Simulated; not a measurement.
# NdNi5, r2SCAN +U: a self-consistent calculation at fixed positions

Program: an electronic-structure code (development build), plane waves with its own PAW datasets. The cell matches entry 1537879 of the Crystallography Open Database, at 1.029 times its volume per atom.

## Input

Lengths are in Å, energies in eV and positions fractional. Keys for the starting density, mixing and convergence are left out.

```yaml
crystal:
  lattice:
    - [5.00347193, 0.0, 0.0]
    - [-2.50173597, 4.33313188, 0.0]
    - [0.0, 0.0, 4.01408483]
  atoms:
    - { symbol: Nd, position: [0.0, 0.0, 0.0], spin: 3.0 }
    - { symbol: Ni, position: [0.3333, 0.6667, 0.0], spin: -2.0 }
    - { symbol: Ni, position: [0.6666, 0.3333, 0.0], spin: 2.0 }
    - { symbol: Ni, position: [0.5, 0.0, 0.5], spin: -2.0 }
    - { symbol: Ni, position: [0.5, 0.5, 0.5], spin: 2.0 }
    - { symbol: Ni, position: [0.0, 0.5, 0.5], spin: -2.0 }
kpoints:
  mp_grid: { grid: [4, 4, 5], shift: [0.0, 0.0, 0.0] }
magnetization:
  spin_polarized: true
scf:
  occupations: { method: fermi_dirac, width: 0.097 }
hamiltonian:
  pseudopotentials: { kind: paw }
  xc: r2scan
  hubbard:
    projectors: all-electron-ortho-atomic
    sites:
      - { species: Nd, l: f, u_eff: 6.54 }
      - { species: Ni, l: d, u_eff: 6.56 }
basis:
  ecutwfc: 500
```

## Result

- Free energy: -36561.9690 eV per cell, -6093.6615 eV per atom (its zero depends on the PAW datasets)
- Energy extrapolated to zero smearing: -36561.9256 eV per cell
- Valence electrons: 104
- k-points at the start of the run: 42 (the crystal's symmetry wasn't imposed)
- Spin: collinear
- Total spin moment of the cell: about 2.8 μB

Electrons near each atom are the smooth valence density's integral over a sphere (radii in Å: Nd 1.40, Ni 1.38). The spheres may overlap, only waves up to 11 Å⁻¹ are summed, and the values aren't ionic charges. The spin moments are the program's own, from other spheres that don't overlap.

| Atom | Electrons | Spin moment, μB |
|---|---|---|
| Nd 1 | 11.50 | 3.15 |
| Ni 2 | 17.83 | -0.95 |
| Ni 3 | 17.83 | 0.99 |
| Ni 4 | 17.83 | -0.94 |
| Ni 5 | 17.83 | 1.00 |
| Ni 6 | 17.83 | -0.94 |

Long-wave Fourier components of the smooth valence density, as its integral over the cell times exp(-iG·r), in electrons:

| h k l | d, Å | Re | Im |
|---|---|---|---|
| 1 -1 0 | 4.333 | -21.9 | -0.01 |
| 1 0 0 | 4.333 | -21.9 | -0.01 |
| 0 1 0 | 4.333 | -21.9 | 0.00 |
| 0 0 1 | 4.014 | -6.48 | 0.00 |
| 1 -1 1 | 2.945 | 6.33 | -0.01 |
| 1 -1 -1 | 2.945 | 6.33 | -0.01 |
| 1 0 1 | 2.945 | 6.32 | -0.01 |
| 1 0 -1 | 2.945 | 6.32 | -0.01 |
| 0 1 1 | 2.945 | 6.32 | 0.00 |
| 0 1 -1 | 2.945 | 6.33 | 0.00 |
| 2 -1 0 | 2.502 | 17.2 | 0.02 |
| 1 -2 0 | 2.502 | 17.2 | 0.01 |
| 1 1 0 | 2.502 | 17.3 | 0.01 |
| 2 -2 0 | 2.167 | 26.1 | 0.01 |

A later search on this cell and these settings reached a lower state, so the state above isn't the ground state. An open f shell has many self-consistent states, and a run often ends in a higher one.
